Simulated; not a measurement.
# Na4O8Ir4, PBE: a self-consistent calculation at fixed positions

Program: an electronic-structure code (development build), plane waves with its own PAW datasets. The cell is a known structure type with other elements put in, then strained and with its atoms displaced. It was generated, and needn't be a real material.

## Input

Lengths are in Å, energies in eV and positions fractional. Keys for the starting density, mixing and convergence are left out.

```yaml
crystal:
  lattice:
    - [5.471438, -0.012037, -0.025753]
    - [-0.015776, 7.186049, 0.021257]
    - [-0.024816, 0.015628, 5.268914]
  atoms:
    - { symbol: Na, position: [0.56059, 0.880448, 0.992712] }
    - { symbol: Na, position: [0.439443, 0.122088, 0.515868] }
    - { symbol: Na, position: [0.926778, 0.374607, 0.522242] }
    - { symbol: Na, position: [0.076979, 0.621722, 0.003849] }
    - { symbol: O, position: [0.381005, 0.166689, 0.09076] }
    - { symbol: O, position: [0.624403, 0.824854, 0.601914] }
    - { symbol: O, position: [0.111079, 0.667687, 0.583404] }
    - { symbol: O, position: [0.888513, 0.338049, 0.070314] }
    - { symbol: O, position: [0.947496, 0.901949, 0.152908] }
    - { symbol: O, position: [0.043493, 0.077239, 0.659665] }
    - { symbol: O, position: [0.522348, 0.40505, 0.662724] }
    - { symbol: O, position: [0.471794, 0.584334, 0.163311] }
    - { symbol: Ir, position: [0.065664, 0.126403, 0.985763] }
    - { symbol: Ir, position: [0.925437, 0.86988, 0.503187] }
    - { symbol: Ir, position: [0.428131, 0.641198, 0.509783] }
    - { symbol: Ir, position: [0.561945, 0.373773, 0.997021] }
kpoints:
  mp_grid: { grid: [4, 3, 4], shift: [0.5, 0.0, 0.5] }
magnetization:
  spin_polarized: false
scf:
  occupations: { method: fermi_dirac }
  lower_state_search: "off"
hamiltonian:
  pseudopotentials: { kind: paw }
  xc: pbe
basis:
  ecutwfc: 420
```

## Result

- Free energy: -58208.6216 eV per cell, -3638.0388 eV per atom (its zero depends on the PAW datasets)
- Energy extrapolated to zero smearing: -58208.4761 eV per cell
- Valence electrons: 152
- k-points at the start of the run: 24
- Spin: not polarised

Electrons near each atom are the smooth valence density's integral over a sphere (radii in Å: Na 1.40, O 0.95, Ir 1.40). The spheres may overlap, only waves up to 11 Å⁻¹ are summed, and the values aren't ionic charges.

| Atom | Electrons |
|---|---|
| Na 1 | 8.54 |
| Na 2 | 8.48 |
| Na 3 | 8.41 |
| Na 4 | 8.50 |
| O 5 | 5.88 |
| O 6 | 6.04 |
| O 7 | 5.94 |
| O 8 | 5.85 |
| O 9 | 5.80 |
| O 10 | 5.98 |
| O 11 | 5.87 |
| O 12 | 5.86 |
| Ir 13 | 17.19 |
| Ir 14 | 17.42 |
| Ir 15 | 17.23 |
| Ir 16 | 17.30 |

Long-wave Fourier components of the smooth valence density, as its integral over the cell times exp(-iG·r), in electrons:

| h k l | d, Å | Re | Im |
|---|---|---|---|
| 0 1 0 | 7.186 | 0.66 | 1.58 |
| 1 0 0 | 5.471 | -0.74 | -0.05 |
| 0 0 1 | 5.269 | 0.78 | 5.49 |
| 1 -1 0 | 4.362 | 22.0 | 0.51 |
| 1 1 0 | 4.344 | 21.1 | 1.08 |
| 0 1 1 | 4.261 | 0.50 | -25.0 |
| 0 1 -1 | 4.237 | -2.14 | -26.7 |
| 1 0 -1 | 3.813 | -0.35 | -1.16 |
| 1 0 1 | 3.777 | 0.37 | -0.36 |
| 0 2 0 | 3.593 | -3.94 | 0.95 |
| 1 -1 -1 | 3.378 | 1.98 | -7.45 |
| 1 1 -1 | 3.358 | -1.52 | -7.83 |
| 1 1 1 | 3.345 | 2.18 | -7.14 |
| 1 -1 1 | 3.342 | -0.26 | -6.75 |

This state isn't known to be the ground state.
